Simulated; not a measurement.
# Sb2PrAg2, r2SCAN: a self-consistent calculation at fixed positions

Program: an electronic-structure code (development build), plane waves with its own PAW datasets. The cell is a known structure type with other elements put in, then strained and with its atoms displaced. It was generated, and needn't be a real material.

## Input

Lengths are in Å, energies in eV and positions fractional. Keys for the starting density, mixing and convergence are left out.

```yaml
crystal:
  lattice:
    - [-0.00928, 4.765596, 0.010275]
    - [4.781474, -0.00928, 0.032457]
    - [2.345242, 2.365225, -5.96581]
  atoms:
    - { symbol: Sb, position: [0.381056, 0.372755, 0.252192] }
    - { symbol: Sb, position: [0.62976, 0.637027, 0.73388] }
    - { symbol: Pr, position: [0.997322, 0.981843, 0.992935] }
    - { symbol: Ag, position: [0.745049, 0.2459, 0.492116] }
    - { symbol: Ag, position: [0.230541, 0.748774, 0.502514] }
kpoints:
  mp_grid: { grid: [4, 4, 3], shift: [0.5, 0.0, 0.0] }
magnetization:
  spin_polarized: false
scf:
  occupations: { method: fermi_dirac, width: 0.0201 }
  lower_state_search: standard
hamiltonian:
  pseudopotentials: { kind: paw }
  xc: r2scan
basis:
  ecutwfc: 500
```

## Result

- Free energy: -35154.8221 eV per cell, -7030.9644 eV per atom (its zero depends on the PAW datasets)
- Energy extrapolated to zero smearing: -35154.7990 eV per cell
- Valence electrons: 81
- k-points at the start of the run: 24
- Spin: not polarised

Electrons near each atom are the smooth valence density's integral over a sphere (radii in Å: Sb 1.40, Pr 1.40, Ag 1.40). The spheres may overlap, only waves up to 11 Å⁻¹ are summed, and the values aren't ionic charges.

| Atom | Electrons |
|---|---|
| Sb 1 | 13.15 |
| Sb 2 | 13.16 |
| Pr 3 | 10.28 |
| Ag 4 | 18.11 |
| Ag 5 | 18.11 |

Long-wave Fourier components of the smooth valence density, as its integral over the cell times exp(-iG·r), in electrons:

| h k l | d, Å | Re | Im |
|---|---|---|---|
| 0 0 1 | 5.987 | -25.4 | -0.19 |
| 0 1 0 | 4.461 | -6.92 | 1.46 |
| 1 0 0 | 4.434 | -6.55 | 0.81 |
| 1 0 1 | 4.421 | -7.28 | 0.33 |
| 0 1 1 | 4.420 | -9.10 | 1.09 |
| 1 -1 0 | 3.382 | -1.41 | -2.35 |
| 1 1 1 | 3.369 | -1.42 | -2.29 |
| 0 1 -1 | 3.085 | 20.5 | -0.63 |
| 1 0 -1 | 3.066 | 17.1 | -1.31 |
| 1 0 2 | 3.053 | 19.3 | 1.31 |
| 0 1 2 | 3.044 | 21.0 | 2.03 |
| 0 0 2 | 2.993 | 13.1 | -0.21 |
| 1 -1 1 | 2.953 | 28.5 | 1.56 |
| 1 1 0 | 2.952 | 29.6 | 3.11 |

This state isn't known to be the ground state.
